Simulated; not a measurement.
# CuBa7F16, r2SCAN: a self-consistent calculation at fixed positions

Program: an electronic-structure code (development build), plane waves with its own PAW datasets. The cell is a crystal's, with a point defect. It was generated, and needn't be a real material.

## Input

Lengths are in Å, energies in eV and positions fractional. Keys for the starting density, mixing and convergence are left out.

```yaml
crystal:
  lattice:
    - [0.0, 6.22937224, 6.22937224]
    - [6.22937224, 0.0, 6.22937224]
    - [6.22937224, 6.22937224, 0.0]
  atoms:
    - { symbol: Cu, position: [0.0, 0.0, 0.0], spin: 1.0 }
    - { symbol: Ba, position: [0.0, 0.0, 0.5] }
    - { symbol: Ba, position: [0.0, 0.5, 0.0] }
    - { symbol: Ba, position: [0.0, 0.5, 0.5] }
    - { symbol: Ba, position: [0.5, 0.0, 0.0] }
    - { symbol: Ba, position: [0.5, 0.0, 0.5] }
    - { symbol: Ba, position: [0.5, 0.5, 0.0] }
    - { symbol: Ba, position: [0.5, 0.5, 0.5] }
    - { symbol: F, position: [0.125, 0.125, 0.125] }
    - { symbol: F, position: [0.125, 0.125, 0.625] }
    - { symbol: F, position: [0.125, 0.625, 0.125] }
    - { symbol: F, position: [0.125, 0.625, 0.625] }
    - { symbol: F, position: [0.625, 0.125, 0.125] }
    - { symbol: F, position: [0.625, 0.125, 0.625] }
    - { symbol: F, position: [0.625, 0.625, 0.125] }
    - { symbol: F, position: [0.625, 0.625, 0.625] }
    - { symbol: F, position: [0.375, 0.375, 0.375] }
    - { symbol: F, position: [0.375, 0.375, 0.875] }
    - { symbol: F, position: [0.375, 0.875, 0.375] }
    - { symbol: F, position: [0.375, 0.875, 0.875] }
    - { symbol: F, position: [0.875, 0.375, 0.375] }
    - { symbol: F, position: [0.875, 0.375, 0.875] }
    - { symbol: F, position: [0.875, 0.875, 0.375] }
    - { symbol: F, position: [0.875, 0.875, 0.875] }
kpoints:
  mp_grid: { grid: [3, 3, 3], shift: [0.0, 0.0, 0.0] }
magnetization:
  spin_polarized: true
scf:
  occupations: { method: fermi_dirac, width: 0.0906 }
hamiltonian:
  pseudopotentials: { kind: paw }
  xc: r2scan
basis:
  ecutwfc: 500
```

## Result

- Free energy: -61381.4164 eV per cell, -2557.5590 eV per atom (its zero depends on the PAW datasets)
- Energy extrapolated to zero smearing: -61381.3127 eV per cell
- Valence electrons: 201
- k-points at the start of the run: 4
- Spin: collinear

Electrons near each atom are the smooth valence density's integral over a sphere (radii in Å: Cu 1.40, Ba 1.40, F 0.96). The spheres may overlap, only waves up to 11 Å⁻¹ are summed, and the values aren't ionic charges. The spin moments are the program's own, from other spheres that don't overlap.

| Atom | Electrons | Spin moment, μB |
|---|---|---|
| Cu 1 | 17.39 | 0.57 |
| Ba 2 | 7.34 | 0.00 |
| Ba 3 | 7.34 | 0.00 |
| Ba 4 | 7.34 | 0.00 |
| Ba 5 | 7.34 | 0.00 |
| Ba 6 | 7.34 | 0.00 |
| Ba 7 | 7.34 | 0.00 |
| Ba 8 | 7.33 | 0.00 |
| F 9 | 6.69 | 0.05 |
| F 10 | 6.69 | 0.05 |
| F 11 | 6.69 | 0.05 |
| F 12 | 6.73 | 0.00 |
| F 13 | 6.69 | 0.05 |
| F 14 | 6.73 | 0.00 |
| F 15 | 6.73 | 0.00 |
| F 16 | 6.73 | 0.00 |
| F 17 | 6.73 | 0.00 |
| F 18 | 6.73 | 0.00 |
| F 19 | 6.73 | 0.00 |
| F 20 | 6.69 | 0.05 |
| F 21 | 6.73 | 0.00 |
| F 22 | 6.69 | 0.05 |
| F 23 | 6.69 | 0.05 |
| F 24 | 6.69 | 0.05 |

Long-wave Fourier components of the smooth valence density, as its integral over the cell times exp(-iG·r), in electrons:

| h k l | d, Å | Re | Im |
|---|---|---|---|
| 0 0 1 | 7.193 | 9.79 | 0.00 |
| 0 1 0 | 7.193 | 9.79 | 0.00 |
| 1 0 0 | 7.193 | 9.79 | 0.00 |
| 1 1 1 | 7.193 | 9.79 | 0.00 |
| 0 1 1 | 6.229 | 10.0 | 0.00 |
| 1 0 1 | 6.229 | 10.0 | 0.00 |
| 1 1 0 | 6.229 | 10.0 | 0.00 |
| 0 1 -1 | 4.405 | 10.4 | 0.00 |
| 1 0 -1 | 4.405 | 10.4 | 0.00 |
| 1 1 2 | 4.405 | 10.4 | 0.00 |
| 1 2 1 | 4.405 | 10.4 | 0.00 |
| 1 -1 0 | 4.405 | 10.4 | 0.00 |
| 2 1 1 | 4.405 | 10.4 | 0.00 |
| 1 1 -1 | 3.756 | 10.7 | 0.00 |

This state isn't known to be the ground state.
